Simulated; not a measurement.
# Ta4O10, a composed functional: a self-consistent calculation at fixed positions

Program: an electronic-structure code (development build), plane waves with its own PAW datasets. The cell is strained, with displaced atoms. It was generated, and needn't be a real material.

## Input

Lengths are in Å, energies in eV and positions fractional. Keys for the starting density, mixing and convergence are left out.

```yaml
crystal:
  lattice:
    - [6.5166109, 2.48558862, -0.10861304]
    - [6.47546957, -2.3772168, -0.0728905]
    - [1.46002933, 0.05097243, -5.48514371]
  atoms:
    - { symbol: Ta, position: [0.39550323, 0.89060025, 0.72382195] }
    - { symbol: Ta, position: [0.10869994, 0.60794666, 0.75976049] }
    - { symbol: Ta, position: [0.61422733, 0.11809891, 0.25866028] }
    - { symbol: Ta, position: [0.89201904, 0.3703025, 0.25412887] }
    - { symbol: O, position: [0.11395351, 0.89000699, 0.75123001] }
    - { symbol: O, position: [0.89487574, 0.1131985, 0.2397621] }
    - { symbol: O, position: [0.44005096, 0.34358743, 0.00815494] }
    - { symbol: O, position: [0.66237425, 0.56640639, 0.49866321] }
    - { symbol: O, position: [0.56912818, 0.66339736, 0.96809147] }
    - { symbol: O, position: [0.3350627, 0.44185624, 0.51343342] }
    - { symbol: O, position: [0.71613717, 0.87314809, 0.6426853] }
    - { symbol: O, position: [0.12760214, 0.28123076, 0.86215895] }
    - { symbol: O, position: [0.2638531, 0.13384114, 0.35078518] }
    - { symbol: O, position: [0.86075023, 0.74123758, 0.1460088] }
kpoints:
  mp_grid: { grid: [4, 4, 4], shift: [0.0, 0.0, 0.5] }
magnetization:
  spin_polarized: false
scf:
  occupations: { method: gaussian, width: 0.0156 }
  lower_state_search: "off"
hamiltonian:
  pseudopotentials: { kind: paw }
  xc:
    exchange: { pbe: { weight: 1.0, kappa: 0.966, mu: 0.1786 } }
    correlation: pbesol
basis:
  ecutwfc: 420
```

## Result

- Free energy: -45234.5154 eV per cell, -3231.0368 eV per atom (its zero depends on the PAW datasets)
- Energy extrapolated to zero smearing: -45234.5154 eV per cell
- Valence electrons: 112
- k-points at the start of the run: 32
- Spin: not polarised

Electrons near each atom are the smooth valence density's integral over a sphere (radii in Å: Ta 1.40, O 0.95). The spheres may overlap, only waves up to 11 Å⁻¹ are summed, and the values aren't ionic charges.

| Atom | Electrons |
|---|---|
| Ta 1 | 12.46 |
| Ta 2 | 12.33 |
| Ta 3 | 12.31 |
| Ta 4 | 12.55 |
| O 5 | 5.78 |
| O 6 | 5.91 |
| O 7 | 5.90 |
| O 8 | 5.98 |
| O 9 | 5.92 |
| O 10 | 6.00 |
| O 11 | 5.77 |
| O 12 | 5.76 |
| O 13 | 5.78 |
| O 14 | 5.75 |

Long-wave Fourier components of the smooth valence density, as its integral over the cell times exp(-iG·r), in electrons:

| h k l | d, Å | Re | Im |
|---|---|---|---|
| 1 1 0 | 6.254 | -10.4 | -0.65 |
| 0 0 1 | 5.464 | -1.24 | 0.88 |
| 1 1 1 | 4.809 | 1.13 | -0.13 |
| 1 0 0 | 4.551 | -1.42 | 0.56 |
| 0 1 0 | 4.513 | -1.00 | -0.98 |
| 1 0 1 | 3.706 | 26.8 | -1.31 |
| 1 1 -1 | 3.654 | 0.07 | 3.52 |
| 0 1 1 | 3.633 | -28.0 | -2.28 |
| 0 1 -1 | 3.344 | 22.2 | 0.91 |
| 1 0 -1 | 3.319 | -19.2 | 1.95 |
| 2 1 0 | 3.184 | 3.73 | -0.15 |
| 1 2 0 | 3.146 | 2.13 | -2.24 |
| 2 2 0 | 3.127 | -27.1 | 0.30 |
| 2 2 1 | 3.099 | 1.07 | 1.07 |

This state isn't known to be the ground state.
